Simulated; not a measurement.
# Zn8Ta4, BLYP with spin-orbit coupling: a self-consistent calculation at fixed positions

Program: an electronic-structure code (development build), plane waves with its own PAW datasets. The cell is a known structure type with other elements put in, at an estimated volume. It was generated, and needn't be a real material.

## Input

Lengths are in Å, energies in eV and positions fractional. Keys for the starting density, mixing and convergence are left out.

```yaml
crystal:
  lattice:
    - [5.691955, 0.0, 0.0]
    - [0.0, 6.162022, 0.0]
    - [-0.864448, 0.0, 5.811897]
  atoms:
    - { symbol: Zn, position: [0.401, 0.109, 0.216] }
    - { symbol: Zn, position: [0.599, 0.609, 0.284] }
    - { symbol: Zn, position: [0.599, 0.891, 0.784] }
    - { symbol: Zn, position: [0.401, 0.391, 0.716] }
    - { symbol: Ta, position: [0.214, 0.447, 0.305] }
    - { symbol: Ta, position: [0.786, 0.947, 0.195] }
    - { symbol: Ta, position: [0.786, 0.553, 0.695] }
    - { symbol: Ta, position: [0.214, 0.053, 0.805] }
    - { symbol: Zn, position: [0.923, 0.27, 0.005] }
    - { symbol: Zn, position: [0.077, 0.77, 0.495] }
    - { symbol: Zn, position: [0.077, 0.73, 0.995] }
    - { symbol: Zn, position: [0.923, 0.23, 0.505] }
kpoints:
  mp_grid: { grid: [3, 3, 3], shift: [0.5, 0.5, 0.5] }
magnetization:
  noncollinear: true
  spin_orbit: true
scf:
  occupations: { method: fermi_dirac }
hamiltonian:
  pseudopotentials: { kind: paw_fr }
  xc: blyp
basis:
  ecutwfc: 420
```

## Result

- Free energy: -66532.0154 eV per cell, -5544.3346 eV per atom (its zero depends on the PAW datasets)
- Energy extrapolated to zero smearing: -66531.8860 eV per cell
- Valence electrons: 148
- k-points at the start of the run: 10
- Spin: spinor wavefunctions, with every site's spin moment under 0.01 μB

Electrons near each atom are the smooth valence density's integral over a sphere (radii in Å: Zn 1.40, Ta 1.40). The spheres may overlap, only waves up to 11 Å⁻¹ are summed, and the values aren't ionic charges.

| Atom | Electrons |
|---|---|
| Zn 1 | 11.62 |
| Zn 2 | 11.62 |
| Zn 3 | 11.62 |
| Zn 4 | 11.62 |
| Ta 5 | 11.49 |
| Ta 6 | 11.49 |
| Ta 7 | 11.49 |
| Ta 8 | 11.49 |
| Zn 9 | 11.76 |
| Zn 10 | 11.76 |
| Zn 11 | 11.76 |
| Zn 12 | 11.76 |

Long-wave Fourier components of the smooth valence density, as its integral over the cell times exp(-iG·r), in electrons:

| h k l | d, Å | Re | Im |
|---|---|---|---|
| 1 0 0 | 5.630 | 12.5 | 0.00 |
| 0 1 1 | 4.228 | 13.1 | 0.00 |
| 0 1 -1 | 4.228 | 13.1 | 0.00 |
| 1 1 0 | 4.156 | -7.71 | 0.00 |
| 1 -1 0 | 4.156 | 7.71 | 0.00 |
| 1 1 -1 | 3.569 | -17.7 | 0.00 |
| 1 -1 -1 | 3.569 | -17.7 | 0.00 |
| 1 1 1 | 3.219 | 2.60 | 0.00 |
| 1 -1 1 | 3.219 | 2.60 | 0.00 |
| 0 2 0 | 3.081 | -5.16 | 0.00 |
| 0 0 2 | 2.906 | -16.4 | 0.00 |
| 2 0 0 | 2.815 | 7.30 | 0.00 |
| 1 0 -2 | 2.753 | 40.3 | 0.00 |
| 0 2 1 | 2.722 | -16.8 | 0.00 |

This state isn't known to be the ground state.
